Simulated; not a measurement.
# Sm2O2Cl2, LC-ωPBE: a self-consistent calculation at fixed positions

Program: an electronic-structure code (development build), plane waves with its own PAW datasets. The cell is a known structure type with other elements put in, at an estimated volume. It was generated, and needn't be a real material.

## Input

Lengths are in Å, energies in eV and positions fractional. Keys for the starting density, mixing and convergence are left out.

```yaml
crystal:
  lattice:
    - [4.012848, 0.0, 0.0]
    - [0.0, 4.012848, 0.0]
    - [0.0, 0.0, 6.805246]
  atoms:
    - { symbol: Sm, position: [0.0, 0.5, 0.17], spin: 5.0 }
    - { symbol: Sm, position: [0.5, 0.0, 0.83], spin: 5.0 }
    - { symbol: O, position: [0.0, 0.0, 0.0] }
    - { symbol: O, position: [0.5, 0.5, 0.0] }
    - { symbol: Cl, position: [0.0, 0.5, 0.63] }
    - { symbol: Cl, position: [0.5, 0.0, 0.37] }
kpoints:
  mp_grid: { grid: [5, 5, 3], shift: [0, 0, 0] }
magnetization:
  spin_polarized: true
scf:
  occupations: { method: fermi_dirac }
hamiltonian:
  pseudopotentials: { kind: paw }
  xc: lc_wpbe
basis:
  ecutwfc: 420
```

## Result

- Free energy: -19789.9839 eV per cell, -3298.3306 eV per atom (its zero depends on the PAW datasets)
- Energy extrapolated to zero smearing: -19789.9839 eV per cell
- Valence electrons: 58
- k-points at the start of the run: 12
- Spin: collinear
- Total spin moment of the cell: about 10.0 μB

Electrons near each atom are the smooth valence density's integral over a sphere (radii in Å: Sm 1.40, O 0.95, Cl 1.28). The spheres may overlap, only waves up to 11 Å⁻¹ are summed, and the values aren't ionic charges. The spin moments are the program's own, from other spheres that don't overlap.

| Atom | Electrons | Spin moment, μB |
|---|---|---|
| Sm 1 | 13.53 | 4.88 |
| Sm 2 | 13.53 | 4.88 |
| O 3 | 5.77 | -0.03 |
| O 4 | 5.77 | -0.03 |
| Cl 5 | 6.28 | -0.01 |
| Cl 6 | 6.28 | -0.01 |

Long-wave Fourier components of the smooth valence density, as its integral over the cell times exp(-iG·r), in electrons:

| h k l | d, Å | Re | Im |
|---|---|---|---|
| 0 0 1 | 6.805 | 16.3 | 0.00 |
| 0 1 1 | 3.457 | 0.00 | 10.7 |
| 0 1 -1 | 3.457 | 0.00 | -10.7 |
| 1 0 1 | 3.457 | 0.00 | -10.7 |
| 1 0 -1 | 3.457 | 0.00 | 10.7 |
| 0 0 2 | 3.403 | -0.78 | 0.00 |
| 1 1 0 | 2.837 | -13.9 | 0.00 |
| 1 -1 0 | 2.837 | -13.9 | 0.02 |
| 1 1 1 | 2.619 | 5.07 | 0.00 |
| 1 1 -1 | 2.619 | 5.07 | 0.00 |
| 1 -1 1 | 2.619 | 5.07 | 0.01 |
| 1 -1 -1 | 2.619 | 5.07 | 0.01 |
| 0 1 2 | 2.595 | -0.01 | 18.0 |
| 0 1 -2 | 2.595 | 0.01 | -18.0 |

This state isn't known to be the ground state. A hybrid can settle in a wrong state on a partly filled d or f shell, so these values are doubtful.
